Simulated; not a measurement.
# BaTe, r2SCAN: a self-consistent calculation at fixed positions

Program: an electronic-structure code (development build), plane waves with its own PAW datasets. The system is an isolated atom, molecule or cluster in a periodic box.

## Input

Lengths are in Å, energies in eV and positions fractional. Keys for the starting density, mixing and convergence are left out.

```yaml
crystal:
  lattice:
    - [9.46596, 0.0, 0.0]
    - [0.0, 11.37698, 0.0]
    - [0.0, 0.0, 14.100326]
  atoms:
    - { symbol: Ba, position: [0.510057, 0.828204, 0.030453] }
    - { symbol: Te, position: [0.540031, 0.946016, 0.700805] }
kpoints:
  mp_grid: { grid: [1, 1, 1], shift: [0.0, 0.0, 0.0] }
magnetization:
  spin_polarized: false
scf:
  occupations: { method: fermi_dirac }
  lower_state_search: "off"
hamiltonian:
  pseudopotentials: { kind: paw }
  xc: r2scan
basis:
  ecutwfc: 500
```

## Result

- Free energy: -12955.7768 eV per cell, -6477.8884 eV per atom (its zero depends on the PAW datasets)
- Energy extrapolated to zero smearing: -12955.5982 eV per cell
- Valence electrons: 26
- k-points at the start of the run: 1
- Spin: not polarised

Electrons near each atom are the smooth valence density's integral over a sphere (radii in Å: Ba 1.40, Te 1.40). The spheres may overlap, only waves up to 11 Å⁻¹ are summed, and the values aren't ionic charges.

| Atom | Electrons |
|---|---|
| Ba 1 | 7.20 |
| Te 2 | 13.90 |

Long-wave Fourier components of the smooth valence density, as its integral over the cell times exp(-iG·r), in electrons:

| h k l | d, Å | Re | Im |
|---|---|---|---|
| 0 0 1 | 14.100 | 3.86 | 13.6 |
| 0 1 0 | 11.377 | 18.9 | 12.8 |
| 1 0 0 | 9.466 | -23.1 | 4.34 |
| 0 1 1 | 8.854 | -4.04 | 18.5 |
| 0 1 -1 | 8.854 | 2.92 | -7.51 |
| 1 0 1 | 7.859 | -6.68 | -12.9 |
| 1 0 -1 | 7.859 | 0.21 | 11.7 |
| 1 1 0 | 7.277 | -18.6 | -7.70 |
| 1 -1 0 | 7.277 | -15.3 | 15.0 |
| 0 0 2 | 7.050 | -5.00 | -11.1 |
| 1 1 1 | 6.466 | 0.61 | -18.4 |
| 1 1 -1 | 6.466 | 0.50 | 7.22 |
| 1 -1 1 | 6.466 | -5.71 | -6.70 |
| 1 -1 -1 | 6.466 | 6.95 | 14.7 |

This state isn't known to be the ground state.
